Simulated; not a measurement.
# WCl6K2, PBE +U: a self-consistent calculation at fixed positions

Program: an electronic-structure code (development build), plane waves with its own PAW datasets. The cell is a known structure type with other elements put in, at an estimated volume. It was generated, and needn't be a real material.

## Input

Lengths are in Å, energies in eV and positions fractional. Keys for the starting density, mixing and convergence are left out.

```yaml
crystal:
  lattice:
    - [0.0, 4.877028, 4.877028]
    - [4.877028, 0.0, 4.877028]
    - [4.877028, 4.877028, 0.0]
  atoms:
    - { symbol: W, position: [0.0, 0.0, 0.0] }
    - { symbol: Cl, position: [0.765, 0.235, 0.235] }
    - { symbol: Cl, position: [0.235, 0.765, 0.235] }
    - { symbol: Cl, position: [0.235, 0.765, 0.765] }
    - { symbol: Cl, position: [0.765, 0.235, 0.765] }
    - { symbol: Cl, position: [0.235, 0.235, 0.765] }
    - { symbol: Cl, position: [0.765, 0.765, 0.235] }
    - { symbol: K, position: [0.25, 0.25, 0.25] }
    - { symbol: K, position: [0.75, 0.75, 0.75] }
kpoints:
  mp_grid: { grid: [3, 3, 3], shift: [0.0, 0.0, 0.0] }
magnetization:
  spin_polarized: true
  magnetic_field: -57.65
scf:
  occupations: { method: fermi_dirac }
hamiltonian:
  pseudopotentials: { kind: paw }
  xc: pbe
  hubbard:
    projectors: all-electron-ortho-atomic
    sites: [{ species: W, l: d, u: 3.18, j: 0.83 }]
basis:
  ecutwfc: 420
```

## Result

- Free energy: -19947.1203 eV per cell, -2216.3467 eV per atom (its zero depends on the PAW datasets)
- Energy extrapolated to zero smearing: -19947.1153 eV per cell
- Valence electrons: 74
- k-points at the start of the run: 14 (the crystal's symmetry wasn't imposed)
- Spin: collinear
- Total spin moment of the cell: about -2.0 μB

Electrons near each atom are the smooth valence density's integral over a sphere (radii in Å: W 1.40, Cl 1.28, K 1.40). The spheres may overlap, only waves up to 11 Å⁻¹ are summed, and the values aren't ionic charges. The spin moments are the program's own, from other spheres that don't overlap.

| Atom | Electrons | Spin moment, μB |
|---|---|---|
| W 1 | 12.78 | -1.06 |
| Cl 2 | 6.33 | -0.03 |
| Cl 3 | 6.33 | -0.03 |
| Cl 4 | 6.33 | -0.03 |
| Cl 5 | 6.33 | -0.03 |
| Cl 6 | 6.33 | -0.03 |
| Cl 7 | 6.33 | -0.03 |
| K 8 | 7.79 | -0.01 |
| K 9 | 7.79 | -0.01 |

Eigenvalues of the Hubbard occupation matrices (spin up; spin down):

- W 1 5d: 0.18 0.18 0.26 0.41 0.41; 0.30 0.41 0.41 0.97 0.97

Long-wave Fourier components of the smooth valence density, as its integral over the cell times exp(-iG·r), in electrons:

| h k l | d, Å | Re | Im |
|---|---|---|---|
| 0 0 1 | 5.631 | 14.5 | 0.00 |
| 0 1 0 | 5.631 | 14.5 | 0.00 |
| 1 0 0 | 5.631 | 14.5 | 0.00 |
| 1 1 1 | 5.631 | 14.5 | 0.00 |
| 0 1 1 | 4.877 | 7.90 | 0.00 |
| 1 0 1 | 4.877 | 7.90 | 0.00 |
| 1 1 0 | 4.877 | 7.90 | 0.00 |
| 1 2 1 | 3.449 | 11.5 | 0.00 |
| 2 1 1 | 3.449 | 11.4 | 0.00 |
| 0 1 -1 | 3.449 | 11.5 | 0.00 |
| 1 0 -1 | 3.449 | 11.4 | 0.00 |
| 1 1 2 | 3.449 | 11.4 | 0.00 |
| 1 -1 0 | 3.449 | 11.5 | 0.00 |
| 0 1 2 | 2.941 | 6.41 | 0.00 |

This state isn't known to be the ground state.
